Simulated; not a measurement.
# Y2O4Cu2, a composed functional +U: a self-consistent calculation at fixed positions

Program: an electronic-structure code (development build), plane waves with its own PAW datasets. The cell matches entry 1531596 of the Crystallography Open Database, at 1.026 times its volume per atom.

## Input

Lengths are in Å, energies in eV and positions fractional. Keys for the starting density, mixing and convergence are left out.

```yaml
crystal:
  lattice:
    - [3.56877725, 0.0, 0.0]
    - [-1.78438862, 3.09064762, 0.0]
    - [0.0, 0.0, 11.49992001]
  atoms:
    - { symbol: "Y", position: [0.0, 0.0, 0.0] }
    - { symbol: "Y", position: [0.0, 0.0, 0.5] }
    - { symbol: O, position: [0.3333, 0.6667, 0.0905] }
    - { symbol: O, position: [0.6666, 0.3333, 0.5905] }
    - { symbol: O, position: [0.3333, 0.6667, 0.4095] }
    - { symbol: O, position: [0.6667, 0.3334, 0.9095] }
    - { symbol: Cu, position: [0.3333, 0.6667, 0.25] }
    - { symbol: Cu, position: [0.6666, 0.3333, 0.75] }
kpoints:
  mp_grid: { grid: [6, 6, 2], shift: [0.0, 0.0, 0.0] }
magnetization:
  spin_polarized: false
scf:
  occupations: { method: fermi_dirac, width: 0.0209 }
  lower_state_search: "off"
hamiltonian:
  pseudopotentials: { kind: paw }
  xc: { exchange: { b88: 0.1, pbe: 0.9 }, correlation: pbe }
  hubbard:
    projectors: all-electron-ortho-atomic
    sites: [{ species: Cu, l: d, u_eff: 4.95 }]
basis:
  ecutwfc: 420
```

## Result

- Free energy: -23230.2606 eV per cell, -2903.7826 eV per atom (its zero depends on the PAW datasets)
- Energy extrapolated to zero smearing: -23230.2606 eV per cell
- Valence electrons: 84
- k-points at the start of the run: 40
- Spin: not polarised

Electrons near each atom are the smooth valence density's integral over a sphere (radii in Å: Y 1.40, O 0.95, Cu 1.40). The spheres may overlap, only waves up to 11 Å⁻¹ are summed, and the values aren't ionic charges.

| Atom | Electrons |
|---|---|
| Y 1 | 8.96 |
| Y 2 | 8.96 |
| O 3 | 5.71 |
| O 4 | 5.71 |
| O 5 | 5.71 |
| O 6 | 5.71 |
| Cu 7 | 19.02 |
| Cu 8 | 19.02 |

Eigenvalues of the Hubbard occupation matrices (for one spin):

- Cu 7 3d: 0.88 1.00 1.00 1.00 1.00
- Cu 8 3d: 0.88 1.00 1.00 1.00 1.00

Long-wave Fourier components of the smooth valence density, as its integral over the cell times exp(-iG·r), in electrons:

| h k l | d, Å | Re | Im |
|---|---|---|---|
| 0 0 2 | 5.750 | -8.38 | 0.00 |
| 1 0 0 | 3.091 | -13.2 | -0.01 |
| 1 -1 0 | 3.091 | -13.2 | -0.01 |
| 0 1 0 | 3.091 | -13.2 | 0.00 |
| 1 0 1 | 2.985 | -33.6 | -0.01 |
| 1 0 -1 | 2.985 | 33.6 | 0.01 |
| 1 -1 1 | 2.985 | 33.6 | 0.01 |
| 1 -1 -1 | 2.985 | -33.6 | -0.01 |
| 0 1 1 | 2.985 | 33.6 | 0.00 |
| 0 1 -1 | 2.985 | -33.6 | 0.00 |
| 0 0 4 | 2.875 | 27.5 | 0.00 |
| 1 0 2 | 2.722 | 19.7 | 0.01 |
| 1 0 -2 | 2.722 | 19.7 | 0.00 |
| 1 -1 2 | 2.722 | 19.7 | 0.00 |

This state isn't known to be the ground state.
